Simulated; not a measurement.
# Si2Zr6, PBE: a self-consistent calculation at fixed positions

Program: an electronic-structure code (development build), plane waves with its own PAW datasets. The cell is a known structure type with other elements put in, at an estimated volume. It was generated, and needn't be a real material.

## Input

Lengths are in Å, energies in eV and positions fractional. Keys for the starting density, mixing and convergence are left out.

```yaml
crystal:
  lattice:
    - [5.447169, 0.0, 0.0]
    - [0.0, 5.447169, 0.0]
    - [0.0, 0.0, 5.447169]
  atoms:
    - { symbol: Si, position: [0.0, 0.0, 0.0] }
    - { symbol: Si, position: [0.5, 0.5, 0.5] }
    - { symbol: Zr, position: [0.25, 0.0, 0.5] }
    - { symbol: Zr, position: [0.5, 0.75, 0.0] }
    - { symbol: Zr, position: [0.75, 0.0, 0.5] }
    - { symbol: Zr, position: [0.5, 0.25, 0.0] }
    - { symbol: Zr, position: [0.0, 0.5, 0.75] }
    - { symbol: Zr, position: [0.0, 0.5, 0.25] }
kpoints:
  mp_grid: { grid: [4, 4, 4], shift: [0.5, 0.5, 0.5] }
magnetization:
  spin_polarized: false
scf:
  occupations: { method: fermi_dirac, width: 0.0406 }
  lower_state_search: "off"
hamiltonian:
  pseudopotentials: { kind: paw }
  xc: pbe
basis:
  ecutwfc: 420
```

## Result

- Free energy: -26377.4286 eV per cell, -3297.1786 eV per atom (its zero depends on the PAW datasets)
- Energy extrapolated to zero smearing: -26377.3883 eV per cell
- Valence electrons: 80
- k-points at the start of the run: 4
- Spin: not polarised

Electrons near each atom are the smooth valence density's integral over a sphere (radii in Å: Si 1.40, Zr 1.40). The spheres may overlap, only waves up to 11 Å⁻¹ are summed, and the values aren't ionic charges.

| Atom | Electrons |
|---|---|
| Si 1 | 3.27 |
| Si 2 | 3.27 |
| Zr 3 | 10.20 |
| Zr 4 | 10.20 |
| Zr 5 | 10.20 |
| Zr 6 | 10.20 |
| Zr 7 | 10.20 |
| Zr 8 | 10.20 |

Long-wave Fourier components of the smooth valence density, as the integral over the cell of the density times exp(-iG·r), in electrons:

| h k l | d, Å | Re | Im |
|---|---|---|---|
| 0 1 1 | 3.852 | -11.5 | 0.00 |
| 0 1 -1 | 3.852 | -11.5 | 0.00 |
| 1 0 1 | 3.852 | -11.5 | 0.00 |
| 1 0 -1 | 3.852 | -11.5 | 0.00 |
| 1 1 0 | 3.852 | -11.5 | 0.00 |
| 1 -1 0 | 3.852 | -11.5 | 0.00 |
| 0 0 2 | 2.724 | 12.2 | 0.00 |
| 0 2 0 | 2.724 | 12.2 | 0.00 |
| 2 0 0 | 2.724 | 12.2 | 0.00 |
| 0 1 2 | 2.436 | 17.8 | 0.00 |
| 0 1 -2 | 2.436 | 17.8 | 0.00 |
| 0 2 1 | 2.436 | -17.8 | 0.00 |
| 0 2 -1 | 2.436 | -17.8 | 0.00 |
| 1 0 2 | 2.436 | -17.8 | 0.00 |

This state isn't known to be the ground state.
